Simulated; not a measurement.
# Au6As2Se6, PBE: a self-consistent calculation at fixed positions

Program: an electronic-structure code (development build), plane waves with its own PAW datasets. The cell is a known structure type with other elements put in, at an estimated volume. It was generated, and needn't be a real material.

## Input

Lengths are in Å, energies in eV and positions fractional. Keys for the starting density, mixing and convergence are left out.

```yaml
crystal:
  lattice:
    - [5.505225, 3.178448, 2.969999]
    - [-5.505225, 3.178448, 2.969999]
    - [0.0, -6.356886, 2.969999]
  atoms:
    - { symbol: Au, position: [0.4677, 0.2691, 0.9214] }
    - { symbol: Au, position: [0.9214, 0.4677, 0.2691] }
    - { symbol: Au, position: [0.2691, 0.9214, 0.4677] }
    - { symbol: Au, position: [0.4214, 0.7691, 0.9677] }
    - { symbol: Au, position: [0.7691, 0.9677, 0.4214] }
    - { symbol: Au, position: [0.9677, 0.4214, 0.7691] }
    - { symbol: As, position: [0.0, 0.0, 0.0] }
    - { symbol: As, position: [0.5, 0.5, 0.5] }
    - { symbol: Se, position: [0.5872, 0.254, 0.2817] }
    - { symbol: Se, position: [0.2817, 0.5872, 0.254] }
    - { symbol: Se, position: [0.254, 0.2817, 0.5872] }
    - { symbol: Se, position: [0.7817, 0.754, 0.0872] }
    - { symbol: Se, position: [0.754, 0.0872, 0.7817] }
    - { symbol: Se, position: [0.0872, 0.7817, 0.754] }
kpoints:
  mp_grid: { grid: [3, 3, 3], shift: [0.5, 0.5, 0.5] }
magnetization:
  spin_polarized: false
scf:
  occupations: { method: gaussian, width: 0.0203 }
  lower_state_search: "off"
hamiltonian:
  pseudopotentials: { kind: paw }
  xc: pbe
basis:
  ecutwfc: 420
```

## Result

- Free energy: -121421.8053 eV per cell, -8672.9861 eV per atom (its zero depends on the PAW datasets)
- Energy extrapolated to zero smearing: -121421.8053 eV per cell
- Valence electrons: 240
- k-points at the start of the run: 6
- Spin: not polarised

Electrons near each atom are the smooth valence density's integral over a sphere (radii in Å: Au 1.40, As 1.40, Se 1.40). The spheres may overlap, only waves up to 11 Å⁻¹ are summed, and the values aren't ionic charges.

| Atom | Electrons |
|---|---|
| Au 1 | 17.82 |
| Au 2 | 17.82 |
| Au 3 | 17.82 |
| Au 4 | 17.82 |
| Au 5 | 17.82 |
| Au 6 | 17.82 |
| As 7 | 14.21 |
| As 8 | 14.21 |
| Se 9 | 15.15 |
| Se 10 | 15.15 |
| Se 11 | 15.15 |
| Se 12 | 15.15 |
| Se 13 | 15.15 |
| Se 14 | 15.15 |

Long-wave Fourier components of the smooth valence density, as its integral over the cell times exp(-iG·r), in electrons:

| h k l | d, Å | Re | Im |
|---|---|---|---|
| 1 -1 0 | 5.505 | -9.60 | 0.00 |
| 0 1 -1 | 5.505 | -9.60 | 0.00 |
| 1 0 -1 | 5.505 | -9.60 | 0.00 |
| 0 1 1 | 4.036 | 15.5 | 28.7 |
| 1 0 1 | 4.036 | 15.5 | 28.7 |
| 1 1 0 | 4.036 | 15.5 | 28.7 |
| 0 1 -2 | 3.341 | 29.4 | 5.29 |
| 0 2 -1 | 3.341 | -29.4 | 5.29 |
| 1 0 -2 | 3.341 | -29.4 | -5.29 |
| 1 -2 0 | 3.341 | 29.4 | 5.29 |
| 2 -1 0 | 3.341 | -29.4 | 5.29 |
| 2 0 -1 | 3.341 | 29.4 | -5.29 |
| 0 0 2 | 3.255 | 0.21 | 26.7 |
| 0 2 0 | 3.255 | 0.21 | 26.7 |

This state isn't known to be the ground state.
